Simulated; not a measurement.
# Cu4S8Tm4, revPBE: a self-consistent calculation at fixed positions

Program: an electronic-structure code (development build), plane waves with its own PAW datasets. The cell matches entry 7221519 of the Crystallography Open Database, at 0.964 times its volume per atom.

## Input

Lengths are in Å, energies in eV and positions fractional. Keys for the starting density, mixing and convergence are left out.

```yaml
crystal:
  lattice:
    - [13.0972382, 0.0, 0.0]
    - [0.0, 3.89035583, 0.0]
    - [0.0, 0.0, 6.17770209]
  atoms:
    - { symbol: Cu, position: [0.4456, 0.25, 0.3921], spin: 1.0 }
    - { symbol: Cu, position: [0.0544, 0.75, 0.8921], spin: 1.0 }
    - { symbol: Cu, position: [0.9456, 0.25, 0.1079], spin: 1.0 }
    - { symbol: Cu, position: [0.5544, 0.75, 0.6079], spin: 1.0 }
    - { symbol: S, position: [0.4611, 0.25, 0.7607] }
    - { symbol: S, position: [0.0389, 0.75, 0.2607] }
    - { symbol: S, position: [0.9611, 0.25, 0.7393] }
    - { symbol: S, position: [0.5389, 0.75, 0.2393] }
    - { symbol: S, position: [0.2917, 0.25, 0.2287] }
    - { symbol: S, position: [0.2083, 0.75, 0.7287] }
    - { symbol: S, position: [0.7917, 0.25, 0.2713] }
    - { symbol: S, position: [0.7083, 0.75, 0.7713] }
    - { symbol: Tm, position: [0.13466, 0.25, 0.49373], spin: -2.0 }
    - { symbol: Tm, position: [0.36534, 0.75, 0.99373], spin: -2.0 }
    - { symbol: Tm, position: [0.63466, 0.25, 0.00627], spin: -2.0 }
    - { symbol: Tm, position: [0.86534, 0.75, 0.50627], spin: -2.0 }
kpoints:
  mp_grid: { grid: [2, 5, 3], shift: [0.0, 0.5, 0.0] }
magnetization:
  spin_polarized: true
scf:
  occupations: { method: fermi_dirac }
hamiltonian:
  pseudopotentials: { kind: paw }
  xc: revpbe
basis:
  ecutwfc: 420
```

## Result

- Free energy: -85451.4758 eV per cell, -5340.7172 eV per atom (its zero depends on the PAW datasets)
- Energy extrapolated to zero smearing: -85451.0587 eV per cell
- Valence electrons: 216
- k-points at the start of the run: 16 (the crystal's symmetry wasn't imposed)
- Spin: collinear

Electrons near each atom are the smooth valence density's integral over a sphere (radii in Å: Cu 1.40, S 1.32, Tm 1.40). The spheres may overlap, only waves up to 11 Å⁻¹ are summed, and the values aren't ionic charges. The spin moments are the program's own, from other spheres that don't overlap.

| Atom | Electrons | Spin moment, μB |
|---|---|---|
| Cu 1 | 18.65 | -0.08 |
| Cu 2 | 18.65 | -0.08 |
| Cu 3 | 18.65 | -0.08 |
| Cu 4 | 18.65 | -0.07 |
| S 5 | 5.51 | -0.04 |
| S 6 | 5.51 | -0.05 |
| S 7 | 5.51 | -0.05 |
| S 8 | 5.51 | -0.04 |
| S 9 | 5.53 | -0.04 |
| S 10 | 5.53 | -0.04 |
| S 11 | 5.53 | -0.04 |
| S 12 | 5.53 | -0.04 |
| Tm 13 | 20.89 | -1.60 |
| Tm 14 | 20.89 | -1.60 |
| Tm 15 | 20.89 | -1.60 |
| Tm 16 | 20.89 | -1.60 |

Long-wave Fourier components of the smooth valence density, as the integral over the cell of the density times exp(-iG·r), in electrons:

| h k l | d, Å | Re | Im |
|---|---|---|---|
| 2 0 0 | 6.549 | 45.2 | 0.00 |
| 1 0 1 | 5.587 | -3.96 | 0.00 |
| 1 0 -1 | 5.587 | -3.96 | 0.00 |
| 2 0 1 | 4.494 | 24.1 | 0.00 |
| 2 0 -1 | 4.494 | -24.1 | 0.00 |
| 3 0 1 | 3.565 | 82.1 | 0.00 |
| 3 0 -1 | 3.565 | 82.1 | 0.00 |
| 2 1 0 | 3.345 | -15.3 | 0.00 |
| 2 -1 0 | 3.345 | 15.3 | 0.00 |
| 0 1 1 | 3.292 | -40.5 | 0.00 |
| 0 1 -1 | 3.292 | 40.5 | 0.00 |
| 4 0 0 | 3.274 | -38.8 | 0.00 |
| 1 1 1 | 3.193 | 62.4 | 0.00 |
| 1 1 -1 | 3.193 | 62.4 | 0.00 |

This state isn't known to be the ground state. An open f shell has many self-consistent states, and a run often ends in a higher one.
